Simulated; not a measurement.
# O6Ti2Sr2, PBEsol +U: a self-consistent calculation at fixed positions

Program: an electronic-structure code (development build), plane waves with its own PAW datasets. The cell is a known structure type with other elements put in, at an estimated volume. It was generated, and needn't be a real material.

## Input

Lengths are in Å, energies in eV and positions fractional. Keys for the starting density, mixing and convergence are left out.

```yaml
crystal:
  lattice:
    - [7.721688, 0.0, 0.0]
    - [0.0, 3.860844, 0.0]
    - [0.0, 0.0, 3.860844]
  atoms:
    - { symbol: O, position: [0.25, 0.0, 0.0] }
    - { symbol: O, position: [0.75, 0.0, 0.0] }
    - { symbol: O, position: [0.0, 0.5, 0.0] }
    - { symbol: O, position: [0.5, 0.5, 0.0] }
    - { symbol: O, position: [0.0, 0.0, 0.5] }
    - { symbol: O, position: [0.5, 0.0, 0.5] }
    - { symbol: Ti, position: [0.0, 0.0, 0.0] }
    - { symbol: Ti, position: [0.5, 0.0, 0.0] }
    - { symbol: Sr, position: [0.25, 0.5, 0.5] }
    - { symbol: Sr, position: [0.75, 0.5, 0.5] }
kpoints:
  mp_grid: { grid: [3, 5, 5], shift: [0.5, 0.0, 0.0] }
magnetization:
  spin_polarized: false
scf:
  occupations: { method: methfessel_paxton, width: 0.2583 }
hamiltonian:
  pseudopotentials: { kind: paw }
  xc: pbesol
  hubbard:
    projectors: all-electron-ortho-atomic
    sites: [{ species: Ti, l: d, u_eff: 5.23 }]
    double_counting: amf
basis:
  ecutwfc: 420
```

## Result

- Free energy: -15314.5920 eV per cell, -1531.4592 eV per atom (its zero depends on the PAW datasets)
- Energy extrapolated to zero smearing: -15314.5920 eV per cell
- Valence electrons: 80
- k-points at the start of the run: 12
- Spin: not polarised

Electrons near each atom are the smooth valence density's integral over a sphere (radii in Å: O 0.95, Ti 1.40, Sr 1.40). The spheres may overlap, only waves up to 11 Å⁻¹ are summed, and the values aren't ionic charges.

| Atom | Electrons |
|---|---|
| O 1 | 5.74 |
| O 2 | 5.74 |
| O 3 | 5.74 |
| O 4 | 5.74 |
| O 5 | 5.74 |
| O 6 | 5.74 |
| Ti 7 | 12.31 |
| Ti 8 | 12.31 |
| Sr 9 | 8.10 |
| Sr 10 | 8.10 |

Eigenvalues of the Hubbard occupation matrices (for one spin):

- Ti 7 3d: 0.19 0.19 0.19 0.32 0.32
- Ti 8 3d: 0.19 0.19 0.19 0.32 0.32

Long-wave Fourier components of the smooth valence density, as its integral over the cell times exp(-iG·r), in electrons:

| h k l | d, Å | Re | Im |
|---|---|---|---|
| 0 0 1 | 3.861 | 15.2 | 0.00 |
| 0 1 0 | 3.861 | 15.2 | 0.00 |
| 2 0 0 | 3.861 | 15.2 | 0.00 |
| 0 1 1 | 2.730 | 13.0 | 0.00 |
| 0 1 -1 | 2.730 | 13.0 | 0.00 |
| 2 0 1 | 2.730 | 13.0 | 0.00 |
| 2 0 -1 | 2.730 | 13.0 | 0.00 |
| 2 1 0 | 2.730 | 13.0 | 0.00 |
| 2 -1 0 | 2.730 | 13.0 | 0.00 |
| 2 1 1 | 2.229 | -15.9 | 0.00 |
| 2 1 -1 | 2.229 | -15.9 | 0.00 |
| 2 -1 1 | 2.229 | -15.9 | 0.00 |
| 2 -1 -1 | 2.229 | -15.9 | 0.00 |
| 0 0 2 | 1.930 | 30.5 | 0.00 |

This state isn't known to be the ground state.
